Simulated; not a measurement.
# Rh3Tb, PBE: a self-consistent calculation at fixed positions

Program: an electronic-structure code (development build), plane waves with its own PAW datasets. The cell is a known structure type with other elements put in, then strained and with its atoms displaced. It was generated, and needn't be a real material.

## Input

Lengths are in Å, energies in eV and positions fractional. Keys for the starting density, mixing and convergence are left out.

```yaml
crystal:
  lattice:
    - [4.148734, -0.065403, -0.101867]
    - [-0.065403, 3.927746, 0.085556]
    - [-0.101867, 0.085556, 3.834384]
  atoms:
    - { symbol: Rh, position: [0.990186, 0.514737, 0.474169] }
    - { symbol: Rh, position: [0.515644, 0.996929, 0.523473] }
    - { symbol: Rh, position: [0.449213, 0.477095, 0.965035] }
    - { symbol: Tb, position: [0.992521, 0.985122, 0.976937] }
kpoints:
  mp_grid: { grid: [4, 5, 5], shift: [0.0, 0.5, 0.5] }
magnetization:
  spin_polarized: false
scf:
  occupations: { method: fermi_dirac }
  lower_state_search: "off"
hamiltonian:
  pseudopotentials: { kind: paw }
  xc: pbe
basis:
  ecutwfc: 420
```

## Result

- Free energy: -29148.4135 eV per cell, -7287.1034 eV per atom (its zero depends on the PAW datasets)
- Energy extrapolated to zero smearing: -29148.0294 eV per cell
- Valence electrons: 70
- k-points at the start of the run: 51
- Spin: not polarised

Electrons near each atom are the smooth valence density's integral over a sphere (radii in Å: Rh 1.40, Tb 1.40). The spheres may overlap, only waves up to 11 Å⁻¹ are summed, and the values aren't ionic charges.

| Atom | Electrons |
|---|---|
| Rh 1 | 16.41 |
| Rh 2 | 16.40 |
| Rh 3 | 16.39 |
| Tb 4 | 17.38 |

Long-wave Fourier components of the smooth valence density, as its integral over the cell times exp(-iG·r), in electrons:

| h k l | d, Å | Re | Im |
|---|---|---|---|
| 1 0 0 | 4.143 | 1.82 | -1.36 |
| 0 1 0 | 3.924 | 1.19 | 0.90 |
| 0 0 1 | 3.828 | 0.91 | 4.57 |
| 1 -1 0 | 2.893 | 0.94 | 0.91 |
| 1 0 -1 | 2.885 | 0.96 | -0.59 |
| 1 1 0 | 2.806 | -0.23 | 7.19 |
| 0 1 1 | 2.801 | 1.33 | 1.01 |
| 1 0 1 | 2.744 | 2.07 | -7.63 |
| 0 1 -1 | 2.683 | 0.75 | -3.88 |
| 1 -1 -1 | 2.386 | 34.7 | -1.98 |
| 1 1 -1 | 2.267 | 32.3 | 0.89 |
| 1 1 1 | 2.260 | 30.2 | 6.74 |
| 1 -1 1 | 2.238 | 30.9 | 4.25 |
| 2 0 0 | 2.071 | 27.4 | 4.42 |

This state isn't known to be the ground state.
